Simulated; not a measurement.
# S2SrCr, a composed functional: a self-consistent calculation at fixed positions

Program: an electronic-structure code (development build), plane waves with its own PAW datasets. The cell is a known structure type with other elements put in, at an estimated volume. It was generated, and needn't be a real material.

## Input

Lengths are in Å, energies in eV and positions fractional. Keys for the starting density, mixing and convergence are left out.

```yaml
crystal:
  lattice:
    - [3.65096362, 0.0, 0.0]
    - [-1.82548181, 3.16182799, 0.0]
    - [-1.82548181, 1.05394266, 6.78531158]
  atoms:
    - { symbol: S, position: [0.264, 0.736, 0.792] }
    - { symbol: S, position: [0.736, 0.264, 0.208] }
    - { symbol: Sr, position: [0.5, 0.5, 0.5] }
    - { symbol: Cr, position: [0.0, 0.0, 0.0] }
kpoints:
  mp_grid: { grid: [4, 4, 2], shift: [0, 0, 0] }
magnetization:
  spin_polarized: false
scf:
  occupations: { method: fermi_dirac, width: 0.0392 }
hamiltonian:
  pseudopotentials: { kind: paw }
  xc:
    exchange: pbe
    correlation: pbe
    exx: { coeff: 0.385, omega: 0.259 }
basis:
  ecutwfc: 420
```

## Result

The hybrid ran on the mesh above. Its free energy and density were then corrected to a 6×6×3 mesh, by adding the change that a PBE run showed between the two meshes.

- Free energy: -8733.6650 eV per cell, -2183.4163 eV per atom (its zero depends on the PAW datasets)
- Valence electrons: 36
- k-points at the start of the run: 14
- Spin: not polarised

Electrons near each atom are the smooth valence density's integral over a sphere (radii in Å: S 1.32, Sr 1.40, Cr 1.40). The spheres may overlap, only waves up to 11 Å⁻¹ are summed, and the values aren't ionic charges.

| Atom | Electrons |
|---|---|
| S 1 | 5.50 |
| S 2 | 5.50 |
| Sr 3 | 8.13 |
| Cr 4 | 13.05 |

Long-wave Fourier components of the smooth valence density, as its integral over the cell times exp(-iG·r), in electrons:

| h k l | d, Å | Re | Im |
|---|---|---|---|
| 0 0 1 | 6.785 | 7.25 | 0.00 |
| 0 0 2 | 3.393 | 9.59 | 0.00 |
| 0 1 0 | 3.124 | 4.17 | 0.00 |
| 1 0 0 | 3.124 | 4.17 | 0.00 |
| 1 -1 -1 | 3.124 | 4.17 | 0.00 |
| 0 1 1 | 3.019 | 8.68 | 0.00 |
| 1 0 -1 | 3.019 | 8.68 | 0.00 |
| 1 -1 0 | 3.019 | 8.68 | 0.00 |
| 0 1 -1 | 2.686 | 16.7 | 0.00 |
| 1 0 1 | 2.686 | 16.7 | 0.00 |
| 1 -1 -2 | 2.686 | 16.7 | 0.00 |
| 0 1 2 | 2.497 | 3.19 | 0.00 |
| 1 0 -2 | 2.497 | 3.19 | 0.00 |
| 1 -1 1 | 2.497 | 3.19 | 0.00 |

This state isn't known to be the ground state.
